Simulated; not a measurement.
# Al2N6Ti8, PBE: a self-consistent calculation at fixed positions

Program: an electronic-structure code (development build), plane waves with its own PAW datasets. The cell is disordered. It was generated, and needn't be a real material.

## Input

Lengths are in Å, energies in eV and positions fractional. Keys for the starting density, mixing and convergence are left out.

```yaml
crystal:
  lattice:
    - [6.010352, -0.025217, 1.235939]
    - [0.377558, 4.977505, 0.863795]
    - [0.929952, -3.470525, 6.29031]
  atoms:
    - { symbol: Al, position: [0.242687, 0.038942, 0.702027] }
    - { symbol: Al, position: [0.569043, 0.845117, 0.336047] }
    - { symbol: "N", position: [0.467854, 0.213714, 0.812697] }
    - { symbol: "N", position: [0.856833, 0.829759, 0.824104] }
    - { symbol: Ti, position: [0.407761, 0.492756, 0.128993] }
    - { symbol: Ti, position: [0.606238, 0.742202, 0.668446] }
    - { symbol: Ti, position: [0.166165, 0.56344, 0.555601] }
    - { symbol: Ti, position: [0.378094, 0.972059, 0.078047] }
    - { symbol: Ti, position: [0.822268, 0.131939, 0.568998] }
    - { symbol: Ti, position: [0.951907, 0.845394, 0.091327] }
    - { symbol: Ti, position: [0.029542, 0.328169, 0.069269] }
    - { symbol: Ti, position: [0.624036, 0.315871, 0.33941] }
    - { symbol: "N", position: [0.067757, 0.242073, 0.335731] }
    - { symbol: "N", position: [0.090513, 0.779365, 0.344836] }
    - { symbol: "N", position: [0.64103, 0.486067, 0.846347] }
    - { symbol: "N", position: [0.343489, 0.503459, 0.763473] }
kpoints:
  mp_grid: { grid: [3, 4, 3], shift: [0.0, 0.0, 0.5] }
magnetization:
  spin_polarized: false
scf:
  occupations: { method: fermi_dirac }
  lower_state_search: "off"
hamiltonian:
  pseudopotentials: { kind: paw }
  xc: pbe
basis:
  ecutwfc: 420
```

## Result

- Free energy: -23372.1820 eV per cell, -1460.7614 eV per atom (its zero depends on the PAW datasets)
- Energy extrapolated to zero smearing: -23371.9630 eV per cell
- Valence electrons: 132
- k-points at the start of the run: 19
- Spin: not polarised

Electrons near each atom are the smooth valence density's integral over a sphere (radii in Å: Al 1.40, N 1.02, Ti 1.40). The spheres may overlap, only waves up to 11 Å⁻¹ are summed, and the values aren't ionic charges.

| Atom | Electrons |
|---|---|
| Al 1 | 2.64 |
| Al 2 | 2.66 |
| N 3 | 4.89 |
| N 4 | 4.65 |
| Ti 5 | 11.53 |
| Ti 6 | 11.44 |
| Ti 7 | 11.12 |
| Ti 8 | 11.14 |
| Ti 9 | 11.23 |
| Ti 10 | 11.16 |
| Ti 11 | 11.19 |
| Ti 12 | 11.30 |
| N 13 | 4.74 |
| N 14 | 4.72 |
| N 15 | 4.73 |
| N 16 | 4.67 |

Long-wave Fourier components of the smooth valence density, as its integral over the cell times exp(-iG·r), in electrons:

| h k l | d, Å | Re | Im |
|---|---|---|---|
| 0 0 1 | 6.433 | 4.85 | -5.60 |
| 1 0 0 | 5.707 | -2.58 | -0.58 |
| 1 0 1 | 5.303 | -10.9 | -18.8 |
| 0 1 0 | 4.695 | -7.83 | -1.58 |
| 0 1 -1 | 4.689 | 14.9 | 3.27 |
| 1 1 0 | 4.091 | 11.5 | 12.0 |
| 1 -1 1 | 3.696 | 2.65 | -5.96 |
| 1 0 -1 | 3.671 | 6.81 | -1.16 |
| 1 1 -1 | 3.554 | -9.41 | 0.80 |
| 1 1 1 | 3.359 | -10.5 | -15.4 |
| 1 0 2 | 3.357 | 8.50 | -10.2 |
| 1 -1 0 | 3.290 | 5.05 | 8.72 |
| 0 1 1 | 3.269 | -6.03 | 0.66 |
| 0 1 -2 | 3.263 | -5.76 | 0.27 |

This state isn't known to be the ground state.
